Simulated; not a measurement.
# Ho2Pt6, PBE: a self-consistent calculation at fixed positions

Program: an electronic-structure code (development build), plane waves with its own PAW datasets. The cell is strained, with displaced atoms. It was generated, and needn't be a real material.

## Input

Lengths are in Å, energies in eV and positions fractional. Keys for the starting density, mixing and convergence are left out.

```yaml
crystal:
  lattice:
    - [4.042023, 0.014208, -4.05685]
    - [0.019725, 4.025908, 0.005516]
    - [4.005876, 0.025241, 4.020702]
  atoms:
    - { symbol: Ho, position: [0.989486, 0.010046, 0.990118] }
    - { symbol: Ho, position: [0.491341, 0.001076, 0.501322] }
    - { symbol: Pt, position: [0.254383, 0.504418, 0.745995] }
    - { symbol: Pt, position: [0.744354, 0.499654, 0.25015] }
    - { symbol: Pt, position: [0.009467, 0.009224, 0.471544] }
    - { symbol: Pt, position: [0.506354, 0.986851, 0.000978] }
    - { symbol: Pt, position: [0.25032, 0.47953, 0.256587] }
    - { symbol: Pt, position: [0.740788, 0.512392, 0.745507] }
kpoints:
  mp_grid: { grid: [3, 5, 3], shift: [0.5, 0.5, 0.0] }
magnetization:
  spin_polarized: false
scf:
  occupations: { method: fermi_dirac }
  lower_state_search: "off"
hamiltonian:
  pseudopotentials: { kind: paw }
  xc: pbe
basis:
  ecutwfc: 420
```

## Result

- Free energy: -97777.7302 eV per cell, -12222.2163 eV per atom (its zero depends on the PAW datasets)
- Energy extrapolated to zero smearing: -97776.9518 eV per cell
- Valence electrons: 150
- k-points at the start of the run: 23
- Spin: not polarised

Electrons near each atom are the smooth valence density's integral over a sphere (radii in Å: Ho 1.40, Pt 1.40). The spheres may overlap, only waves up to 11 Å⁻¹ are summed, and the values aren't ionic charges.

| Atom | Electrons |
|---|---|
| Ho 1 | 19.29 |
| Ho 2 | 19.36 |
| Pt 3 | 17.07 |
| Pt 4 | 17.09 |
| Pt 5 | 17.11 |
| Pt 6 | 17.09 |
| Pt 7 | 17.12 |
| Pt 8 | 17.08 |

Long-wave Fourier components of the smooth valence density, as its integral over the cell times exp(-iG·r), in electrons:

| h k l | d, Å | Re | Im |
|---|---|---|---|
| 1 0 0 | 5.727 | -1.94 | -0.12 |
| 0 0 1 | 5.676 | -1.28 | -1.57 |
| 1 0 -1 | 4.039 | 5.64 | 5.88 |
| 0 1 0 | 4.026 | 5.33 | -1.13 |
| 1 0 1 | 4.024 | 5.29 | 1.69 |
| 1 1 0 | 3.301 | -0.70 | -2.63 |
| 0 1 1 | 3.297 | -1.62 | -0.37 |
| 1 -1 0 | 3.286 | 3.51 | 2.40 |
| 0 1 -1 | 3.270 | 4.05 | 2.07 |
| 2 0 0 | 2.863 | 5.31 | -0.22 |
| 1 1 1 | 2.860 | 5.44 | 1.26 |
| 1 -1 -1 | 2.855 | 5.75 | 4.79 |
| 1 1 -1 | 2.847 | 6.02 | 0.83 |
| 0 0 2 | 2.838 | 4.76 | 4.64 |

This state isn't known to be the ground state.
